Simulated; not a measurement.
# La2B4C4, a composed functional: a self-consistent calculation at fixed positions

Program: an electronic-structure code (development build), plane waves with its own PAW datasets. The cell matches entry 1526157 of the Crystallography Open Database, at 1.042 times its volume per atom.

## Input

Lengths are in Å, energies in eV and positions fractional. Keys for the starting density, mixing and convergence are left out.

```yaml
crystal:
  lattice:
    - [5.47686533, 0.0, 0.0]
    - [0.0, 5.47686533, 0.0]
    - [0.0, 0.0, 4.0135629]
  atoms:
    - { symbol: La, position: [0.0, 0.0, 0.0] }
    - { symbol: La, position: [0.5, 0.5, 0.0] }
    - { symbol: B, position: [0.3613, 0.8613, 0.5] }
    - { symbol: B, position: [0.1387, 0.3613, 0.5] }
    - { symbol: B, position: [0.6387, 0.1387, 0.5] }
    - { symbol: B, position: [0.8613, 0.6387, 0.5] }
    - { symbol: C, position: [0.1601, 0.6601, 0.5] }
    - { symbol: C, position: [0.3399, 0.1601, 0.5] }
    - { symbol: C, position: [0.8399, 0.3399, 0.5] }
    - { symbol: C, position: [0.6601, 0.8399, 0.5] }
kpoints:
  mp_grid: { grid: [4, 4, 5], shift: [0.5, 0.5, 0.0] }
magnetization:
  spin_polarized: false
scf:
  occupations: { method: fermi_dirac }
  lower_state_search: "off"
hamiltonian:
  pseudopotentials: { kind: paw }
  xc:
    exchange: { pbe: { weight: 1.0, kappa: 0.96, mu: 0.2247 } }
    correlation: pbesol
basis:
  ecutwfc: 420
```

## Result

- Free energy: -14180.9908 eV per cell, -1418.0991 eV per atom (its zero depends on the PAW datasets)
- Energy extrapolated to zero smearing: -14180.9550 eV per cell
- Valence electrons: 50
- k-points at the start of the run: 9
- Spin: not polarised

Electrons near each atom are the smooth valence density's integral over a sphere (radii in Å: La 1.40, B 1.15, C 1.06). The spheres may overlap, only waves up to 11 Å⁻¹ are summed, and the values aren't ionic charges.

| Atom | Electrons |
|---|---|
| La 1 | 8.27 |
| La 2 | 8.27 |
| B 3 | 3.61 |
| B 4 | 3.61 |
| B 5 | 3.61 |
| B 6 | 3.61 |
| C 7 | 4.20 |
| C 8 | 4.20 |
| C 9 | 4.20 |
| C 10 | 4.20 |

Long-wave Fourier components of the smooth valence density, as its integral over the cell times exp(-iG·r), in electrons:

| h k l | d, Å | Re | Im |
|---|---|---|---|
| 0 0 1 | 4.014 | -7.92 | 0.00 |
| 1 1 0 | 3.873 | 5.04 | 0.00 |
| 1 -1 0 | 3.873 | 5.04 | 0.00 |
| 1 1 1 | 2.787 | 11.6 | 0.00 |
| 1 1 -1 | 2.787 | 11.6 | 0.00 |
| 1 -1 1 | 2.787 | 11.6 | 0.00 |
| 1 -1 -1 | 2.787 | 11.6 | 0.00 |
| 0 2 0 | 2.738 | 1.98 | 0.00 |
| 2 0 0 | 2.738 | 1.98 | 0.00 |
| 1 2 0 | 2.449 | -2.91 | 0.00 |
| 1 -2 0 | 2.449 | 2.91 | 0.00 |
| 2 1 0 | 2.449 | 2.91 | 0.00 |
| 2 -1 0 | 2.449 | -2.91 | 0.00 |
| 0 2 1 | 2.262 | 7.78 | 0.00 |

This state isn't known to be the ground state.
